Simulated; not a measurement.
# Rh4S6, PBE: a self-consistent calculation at fixed positions

Program: an electronic-structure code (development build), plane waves with its own PAW datasets. The cell is a known structure type with other elements put in, at an estimated volume. It was generated, and needn't be a real material.

## Input

Lengths are in Å, energies in eV and positions fractional. Keys for the starting density, mixing and convergence are left out.

```yaml
crystal:
  lattice:
    - [3.166399, 4.294935, 0.0]
    - [3.166399, -4.294935, 0.0]
    - [0.0, 0.0, -6.474894]
  atoms:
    - { symbol: Rh, position: [0.5732, 0.4268, 0.1629] }
    - { symbol: Rh, position: [0.4268, 0.5732, 0.6629] }
    - { symbol: S, position: [0.0663, 0.3873, 0.0] }
    - { symbol: S, position: [0.9337, 0.6127, 0.5] }
    - { symbol: S, position: [0.6127, 0.9337, 0.0] }
    - { symbol: S, position: [0.3873, 0.0663, 0.5] }
    - { symbol: S, position: [0.7941, 0.2059, 0.8423] }
    - { symbol: S, position: [0.2059, 0.7941, 0.3423] }
    - { symbol: Rh, position: [0.1057, 0.8943, 0.8855] }
    - { symbol: Rh, position: [0.8943, 0.1057, 0.3855] }
kpoints:
  mp_grid: { grid: [4, 4, 3], shift: [0.5, 0.5, 0.0] }
magnetization:
  spin_polarized: false
scf:
  occupations: { method: fermi_dirac, width: 0.15 }
  lower_state_search: "off"
hamiltonian:
  pseudopotentials: { kind: paw }
  xc: pbe
basis:
  ecutwfc: 420
```

## Result

- Free energy: -31012.6867 eV per cell, -3101.2687 eV per atom (its zero depends on the PAW datasets)
- Energy extrapolated to zero smearing: -31012.2361 eV per cell
- Valence electrons: 104
- k-points at the start of the run: 12
- Spin: not polarised

Electrons near each atom are the smooth valence density's integral over a sphere (radii in Å: Rh 1.40, S 1.32). The spheres may overlap, only waves up to 11 Å⁻¹ are summed, and the values aren't ionic charges.

| Atom | Electrons |
|---|---|
| Rh 1 | 15.84 |
| Rh 2 | 15.84 |
| S 3 | 5.75 |
| S 4 | 5.75 |
| S 5 | 5.75 |
| S 6 | 5.75 |
| S 7 | 6.35 |
| S 8 | 6.35 |
| Rh 9 | 15.89 |
| Rh 10 | 15.89 |

Long-wave Fourier components of the smooth valence density, as its integral over the cell times exp(-iG·r), in electrons:

| h k l | d, Å | Re | Im |
|---|---|---|---|
| 0 1 0 | 5.097 | 0.67 | 0.00 |
| 1 0 0 | 5.097 | 0.67 | 0.00 |
| 1 -1 0 | 4.295 | 9.27 | 0.00 |
| 0 1 1 | 4.005 | -14.5 | 0.35 |
| 0 1 -1 | 4.005 | 14.5 | 0.35 |
| 1 0 1 | 4.005 | 14.5 | -0.35 |
| 1 0 -1 | 4.005 | -14.5 | -0.35 |
| 1 -1 1 | 3.579 | -3.85 | -14.2 |
| 1 -1 -1 | 3.579 | 3.85 | -14.2 |
| 0 0 2 | 3.237 | 1.73 | 7.55 |
| 1 1 0 | 3.166 | 39.6 | 0.00 |
| 0 1 2 | 2.733 | 10.4 | 32.1 |
| 0 1 -2 | 2.733 | 10.4 | -32.1 |
| 1 0 2 | 2.733 | 10.4 | 32.1 |

This state isn't known to be the ground state.
